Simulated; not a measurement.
# AgMnO2, a composed functional: a self-consistent calculation at fixed positions

Program: an electronic-structure code (development build), plane waves with its own PAW datasets. The cell is a known structure type with other elements put in, at an estimated volume. It was generated, and needn't be a real material.

## Input

Lengths are in Å, energies in eV and positions fractional. Keys for the starting density, mixing and convergence are left out.

```yaml
crystal:
  lattice:
    - [0.0, 3.01405639, 0.0]
    - [2.88969001, -1.5070282, 0.0]
    - [1.55375493, 0.0, -5.96493695]
  atoms:
    - { symbol: Ag, position: [0.5, 0.0, 0.5], spin: 0.0 }
    - { symbol: Mn, position: [0.0, 0.0, 0.0], spin: 4.5 }
    - { symbol: O, position: [0.416, 0.832, 0.857], spin: 0.0 }
    - { symbol: O, position: [0.584, 0.168, 0.143], spin: 0.0 }
kpoints:
  mp_grid: { grid: [7, 6, 3], shift: [0, 0, 0] }
magnetization:
  spin_polarized: true
scf:
  occupations: { method: fermi_dirac }
hamiltonian:
  pseudopotentials: { kind: paw }
  xc: { preset: r2scan0, exx: 0.103 }
basis:
  ecutwfc: 500
```

## Result

- Free energy: -12643.8374 eV per cell, -3160.9593 eV per atom (its zero depends on the PAW datasets)
- Energy extrapolated to zero smearing: -12643.8374 eV per cell
- Valence electrons: 46
- k-points at the start of the run: 64
- Spin: collinear
- Total spin moment of the cell: about 4.0 μB

Electrons near each atom are the smooth valence density's integral over a sphere (radii in Å: Ag 1.40, Mn 1.40, O 0.95). The spheres may overlap, only waves up to 11 Å⁻¹ are summed, and the values aren't ionic charges. The spin moments are the program's own, from other spheres that don't overlap.

| Atom | Electrons | Spin moment, μB |
|---|---|---|
| Ag 1 | 18.05 | 0.01 |
| Mn 2 | 15.34 | 3.26 |
| O 3 | 5.80 | 0.05 |
| O 4 | 5.80 | 0.05 |

Long-wave Fourier components of the smooth valence density, as its integral over the cell times exp(-iG·r), in electrons:

| h k l | d, Å | Re | Im |
|---|---|---|---|
| 0 0 1 | 5.965 | 3.42 | 0.00 |
| 0 0 2 | 2.982 | 20.8 | 0.00 |
| 0 1 1 | 2.820 | -5.46 | 0.00 |
| 0 1 0 | 2.796 | 26.0 | 0.00 |
| 1 0 0 | 2.653 | -9.14 | 0.00 |
| 1 -1 0 | 2.653 | -9.14 | 0.00 |
| 1 0 1 | 2.540 | 19.1 | 0.00 |
| 1 -1 -1 | 2.540 | 19.1 | 0.00 |
| 0 1 2 | 2.358 | 11.9 | 0.00 |
| 1 -1 1 | 2.323 | 11.9 | 0.00 |
| 1 0 -1 | 2.323 | 11.9 | 0.00 |
| 0 1 -1 | 2.317 | 5.62 | 0.00 |
| 1 0 2 | 2.112 | 3.36 | 0.00 |
| 1 -1 -2 | 2.112 | 3.36 | 0.00 |

This state isn't known to be the ground state.
